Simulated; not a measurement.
# Se4GaInBe, r2SCAN with spin-orbit coupling: a self-consistent calculation at fixed positions

Program: an electronic-structure code (development build), plane waves with its own PAW datasets. The cell is a known structure type with other elements put in, at an estimated volume. It was generated, and needn't be a real material.

## Input

Lengths are in Å, energies in eV and positions fractional. Keys for the starting density, mixing and convergence are left out.

```yaml
crystal:
  lattice:
    - [3.932174, 0.0, 0.0]
    - [-1.966087, 3.405363, 0.0]
    - [0.0, 0.0, 12.78082]
  atoms:
    - { symbol: Se, position: [0.0, 0.0, 0.342] }
    - { symbol: Se, position: [0.3333, 0.6667, 0.102] }
    - { symbol: Ga, position: [0.3333, 0.6667, 0.286] }
    - { symbol: In, position: [0.3333, 0.6667, 0.804] }
    - { symbol: Be, position: [0.0, 0.0, 0.537] }
    - { symbol: Se, position: [0.6667, 0.3333, 0.923] }
    - { symbol: Se, position: [0.3333, 0.6667, 0.611] }
kpoints:
  mp_grid: { grid: [5, 5, 2], shift: [0.0, 0.0, 0.0] }
magnetization:
  noncollinear: true
  spin_orbit: true
scf:
  occupations: { method: gaussian, width: 0.041 }
hamiltonian:
  pseudopotentials: { kind: paw_fr }
  xc: r2scan
basis:
  ecutwfc: 500
```

## Result

- Free energy: -31384.4765 eV per cell, -4483.4966 eV per atom (its zero depends on the PAW datasets)
- Energy extrapolated to zero smearing: -31384.4730 eV per cell
- Valence electrons: 92
- k-points at the start of the run: 18
- Spin: spinor wavefunctions, with every site's spin moment under 0.01 μB

Electrons near each atom are the smooth valence density's integral over a sphere (radii in Å: Se 1.40, Ga 1.40, In 1.40, Be 1.31). The spheres may overlap, only waves up to 11 Å⁻¹ are summed, and the values aren't ionic charges.

| Atom | Electrons |
|---|---|
| Se 1 | 15.21 |
| Se 2 | 14.88 |
| Ga 3 | 12.27 |
| In 4 | 11.47 |
| Be 5 | 1.45 |
| Se 6 | 14.87 |
| Se 7 | 15.12 |

Long-wave Fourier components of the smooth valence density, as its integral over the cell times exp(-iG·r), in electrons:

| h k l | d, Å | Re | Im |
|---|---|---|---|
| 0 0 1 | 12.781 | 5.52 | -5.29 |
| 0 0 2 | 6.390 | -8.84 | 8.33 |
| 0 0 3 | 4.260 | 13.8 | 13.5 |
| 0 1 0 | 3.405 | -14.2 | 25.7 |
| 1 0 0 | 3.405 | -14.2 | -25.7 |
| 1 -1 0 | 3.405 | -14.2 | 25.7 |
| 0 1 1 | 3.291 | -6.79 | -19.7 |
| 0 1 -1 | 3.291 | -18.0 | 3.69 |
| 1 0 1 | 3.291 | -18.0 | -3.69 |
| 1 0 -1 | 3.291 | -6.79 | 19.7 |
| 1 -1 1 | 3.291 | -6.80 | -19.7 |
| 1 -1 -1 | 3.291 | -18.0 | 3.69 |
| 0 0 4 | 3.195 | -24.4 | -23.4 |
| 0 1 2 | 3.005 | 16.1 | -1.57 |

A later search on this cell and these settings reached a state 2.4 meV per atom lower, so the state above isn't the ground state.
